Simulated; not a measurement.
# Ca2CuI3, a composed functional: a self-consistent calculation at fixed positions

Program: an electronic-structure code (development build), plane waves with its own PAW datasets. The cell is a known structure type with other elements put in, then strained and with its atoms displaced. It was generated, and needn't be a real material.

## Input

Lengths are in Å, energies in eV and positions fractional. Keys for the starting density, mixing and convergence are left out.

```yaml
crystal:
  lattice:
    - [-0.019996, -0.021886, 4.163366]
    - [-0.023629, -4.836287, 0.025379]
    - [8.004101, 2.46735, -2.131919]
  atoms:
    - { symbol: Ca, position: [0.696058, 0.167736, 0.314488] }
    - { symbol: Ca, position: [0.32327, 0.854338, 0.700946] }
    - { symbol: Cu, position: [0.012778, 0.485907, 0.994329] }
    - { symbol: I, position: [0.879265, 0.300707, 0.683349] }
    - { symbol: I, position: [0.145562, 0.688922, 0.27383] }
    - { symbol: I, position: [0.066105, 0.054537, 0.993793] }
kpoints:
  mp_grid: { grid: [5, 4, 3], shift: [0.5, 0.5, 0.5] }
magnetization:
  spin_polarized: false
scf:
  occupations: { method: fermi_dirac, width: 0.0102 }
  lower_state_search: "off"
hamiltonian:
  pseudopotentials: { kind: paw }
  xc: { exchange: pbe, correlation: lda }
basis:
  ecutwfc: 420
```

## Result

- Free energy: -33053.1389 eV per cell, -5508.8565 eV per atom (its zero depends on the PAW datasets)
- Energy extrapolated to zero smearing: -33053.1380 eV per cell
- Valence electrons: 90
- k-points at the start of the run: 30
- Spin: not polarised

Electrons near each atom are the smooth valence density's integral over a sphere (radii in Å: Ca 1.40, Cu 1.40, I 1.40). The spheres may overlap, only waves up to 11 Å⁻¹ are summed, and the values aren't ionic charges.

| Atom | Electrons |
|---|---|
| Ca 1 | 8.53 |
| Ca 2 | 8.55 |
| Cu 3 | 19.44 |
| I 4 | 15.34 |
| I 5 | 15.39 |
| I 6 | 15.61 |

Long-wave Fourier components of the smooth valence density, as its integral over the cell times exp(-iG·r), in electrons:

| h k l | d, Å | Re | Im |
|---|---|---|---|
| 0 0 1 | 7.982 | 18.9 | 0.40 |
| 0 1 -1 | 4.641 | -17.2 | -3.83 |
| 0 1 0 | 4.616 | -5.09 | -6.82 |
| 1 0 -1 | 4.038 | 30.1 | -10.1 |
| 1 0 0 | 4.019 | 38.9 | -7.35 |
| 0 0 2 | 3.991 | -1.84 | -2.38 |
| 0 1 -2 | 3.596 | 0.55 | -9.76 |
| 0 1 1 | 3.562 | 5.87 | -0.06 |
| 1 0 -2 | 3.294 | 15.5 | 0.18 |
| 1 0 1 | 3.264 | 17.5 | -7.11 |
| 1 1 -1 | 3.171 | -39.4 | -2.63 |
| 1 -1 0 | 3.139 | -34.9 | 3.76 |
| 1 1 -2 | 2.961 | -4.66 | -7.22 |
| 1 1 0 | 2.934 | 8.20 | -8.27 |

This state isn't known to be the ground state.
